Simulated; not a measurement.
# HoO3V, PBEsol with spin-orbit coupling: a self-consistent calculation at fixed positions

Program: an electronic-structure code (development build), plane waves with its own PAW datasets. The cell is a known structure type with other elements put in, then strained and with its atoms displaced. It was generated, and needn't be a real material.

## Input

Lengths are in Å, energies in eV and positions fractional. Keys for the starting density, mixing and convergence are left out.

```yaml
crystal:
  lattice:
    - [3.764546, 0.062101, 0.019982]
    - [0.062101, 3.773791, 0.029167]
    - [0.019982, 0.029167, 3.686719]
  atoms:
    - { symbol: Ho, position: [0.050284, 0.065431, 0.980013], spin: 4, spin_axis: [0.00542, 0.00791, 0.99995] }
    - { symbol: O, position: [0.449855, 0.495988, 0.976164] }
    - { symbol: O, position: [0.001448, 0.497166, 0.527493] }
    - { symbol: O, position: [0.520491, 0.99102, 0.510247] }
    - { symbol: V, position: [0.543047, 0.48754, 0.52223], spin: -2, spin_axis: [0.00542, 0.00791, 0.99995] }
kpoints:
  mp_grid: { grid: [5, 5, 5], shift: [0.5, 0.5, 0.0] }
magnetization:
  noncollinear: true
  spin_orbit: true
scf:
  occupations: { method: fermi_dirac }
hamiltonian:
  pseudopotentials: { kind: paw_fr }
  xc: pbesol
basis:
  ecutwfc: 420
```

## Result

- Free energy: -15794.4172 eV per cell, -3158.8834 eV per atom (its zero depends on the PAW datasets)
- Energy extrapolated to zero smearing: -15794.3288 eV per cell
- Valence electrons: 52
- k-points at the start of the run: 125
- Spin: spinor wavefunctions
- Total spin moment of the cell: about (-0.3, -2.3, 0.7) μB

Electrons near each atom are the smooth valence density's integral over a sphere (radii in Å: Ho 1.40, O 0.95, V 1.40). The spheres may overlap, only waves up to 11 Å⁻¹ are summed, and the values aren't ionic charges. The spin moments are the program's own, under a smooth weight round each atom that overlaps its neighbours', so an atom can show some of a neighbour's spin and they needn't add up to the total.

| Atom | Electrons | Spin moment (x, y, z), μB |
|---|---|---|
| Ho 1 | 19.00 | -0.30, -2.96, 0.94 |
| O 2 | 5.85 | 0.00, 0.09, -0.03 |
| O 3 | 5.82 | 0.00, 0.08, -0.03 |
| O 4 | 5.77 | 0.00, 0.08, -0.03 |
| V 5 | 14.51 | 0.01, 0.58, -0.19 |

Long-wave Fourier components of the smooth valence density, as its integral over the cell times exp(-iG·r), in electrons:

| h k l | d, Å | Re | Im |
|---|---|---|---|
| 0 1 0 | 3.772 | -0.30 | -6.92 |
| 1 0 0 | 3.763 | 0.79 | -3.24 |
| 0 0 1 | 3.686 | 0.91 | 5.18 |
| 1 1 0 | 2.709 | 12.5 | -8.22 |
| 0 1 1 | 2.657 | 15.4 | -5.31 |
| 1 0 1 | 2.647 | 15.4 | -7.28 |
| 1 -1 0 | 2.621 | 15.1 | 0.65 |
| 1 0 -1 | 2.620 | 14.6 | -7.85 |
| 0 1 -1 | 2.616 | 13.7 | -3.87 |
| 1 1 1 | 2.202 | 12.5 | -3.23 |
| 1 1 -1 | 2.164 | 10.5 | -6.18 |
| 1 -1 -1 | 2.140 | 14.0 | 1.54 |
| 1 -1 1 | 2.133 | 13.9 | 5.08 |
| 0 2 0 | 1.886 | 19.4 | -4.99 |

This state isn't known to be the ground state. An open f shell has many self-consistent states, and a run often ends in a higher one.
